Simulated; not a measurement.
# Al2HgSe4, a composed functional: a self-consistent calculation at fixed positions

Program: an electronic-structure code (development build), plane waves with its own PAW datasets. The cell is a known structure type with other elements put in, then strained and with its atoms displaced. It was generated, and needn't be a real material.

## Input

Lengths are in Å, energies in eV and positions fractional. Keys for the starting density, mixing and convergence are left out.

```yaml
crystal:
  lattice:
    - [0.033269, 5.832243, 0.052768]
    - [5.755214, 0.033269, -0.111146]
    - [2.998137, 2.88343, -5.510483]
  atoms:
    - { symbol: Al, position: [0.503883, 0.496908, 0.97706] }
    - { symbol: Hg, position: [0.023802, 0.024808, 0.97418] }
    - { symbol: Al, position: [0.750297, 0.264749, 0.494879] }
    - { symbol: Se, position: [0.398175, 0.389799, 0.748186] }
    - { symbol: Se, position: [0.566197, 0.120352, 0.296712] }
    - { symbol: Se, position: [0.892097, 0.84461, 0.72937] }
    - { symbol: Se, position: [0.155839, 0.636071, 0.235562] }
kpoints:
  mp_grid: { grid: [4, 4, 4], shift: [0.5, 0.5, 0.0] }
magnetization:
  spin_polarized: false
scf:
  occupations: { method: gaussian, width: 0.032 }
  lower_state_search: "off"
hamiltonian:
  pseudopotentials: { kind: paw }
  xc:
    exchange: { pbe: { weight: 1.0, kappa: 1.101, mu: 0.2139 } }
    correlation: pbesol
basis:
  ecutwfc: 420
```

## Result

- Free energy: -36815.2885 eV per cell, -5259.3269 eV per atom (its zero depends on the PAW datasets)
- Energy extrapolated to zero smearing: -36815.2885 eV per cell
- Valence electrons: 90
- k-points at the start of the run: 32
- Spin: not polarised

Electrons near each atom are the smooth valence density's integral over a sphere (radii in Å: Al 1.40, Hg 1.40, Se 1.40). The spheres may overlap, only waves up to 11 Å⁻¹ are summed, and the values aren't ionic charges.

| Atom | Electrons |
|---|---|
| Al 1 | 2.33 |
| Hg 2 | 18.67 |
| Al 3 | 2.03 |
| Se 4 | 15.31 |
| Se 5 | 15.04 |
| Se 6 | 15.04 |
| Se 7 | 15.09 |

Long-wave Fourier components of the smooth valence density, as its integral over the cell times exp(-iG·r), in electrons:

| h k l | d, Å | Re | Im |
|---|---|---|---|
| 0 0 1 | 5.478 | 12.0 | 3.41 |
| 1 0 0 | 5.187 | 9.67 | -6.35 |
| 0 1 1 | 5.175 | 9.35 | 0.18 |
| 1 0 1 | 5.109 | 11.8 | -1.14 |
| 0 1 0 | 5.014 | 12.8 | -0.52 |
| 1 1 1 | 4.120 | 15.4 | -2.65 |
| 1 -1 0 | 4.071 | 15.4 | -7.14 |
| 1 -1 -1 | 3.332 | 13.5 | -45.2 |
| 1 1 2 | 3.316 | 13.0 | -44.8 |
| 1 1 0 | 3.270 | 14.3 | 40.4 |
| 1 -1 1 | 3.206 | 16.4 | 47.6 |
| 0 1 2 | 3.138 | 23.3 | 2.31 |
| 1 0 -1 | 3.121 | 19.4 | -10.4 |
| 1 0 2 | 3.070 | 12.5 | -1.08 |

This state isn't known to be the ground state.
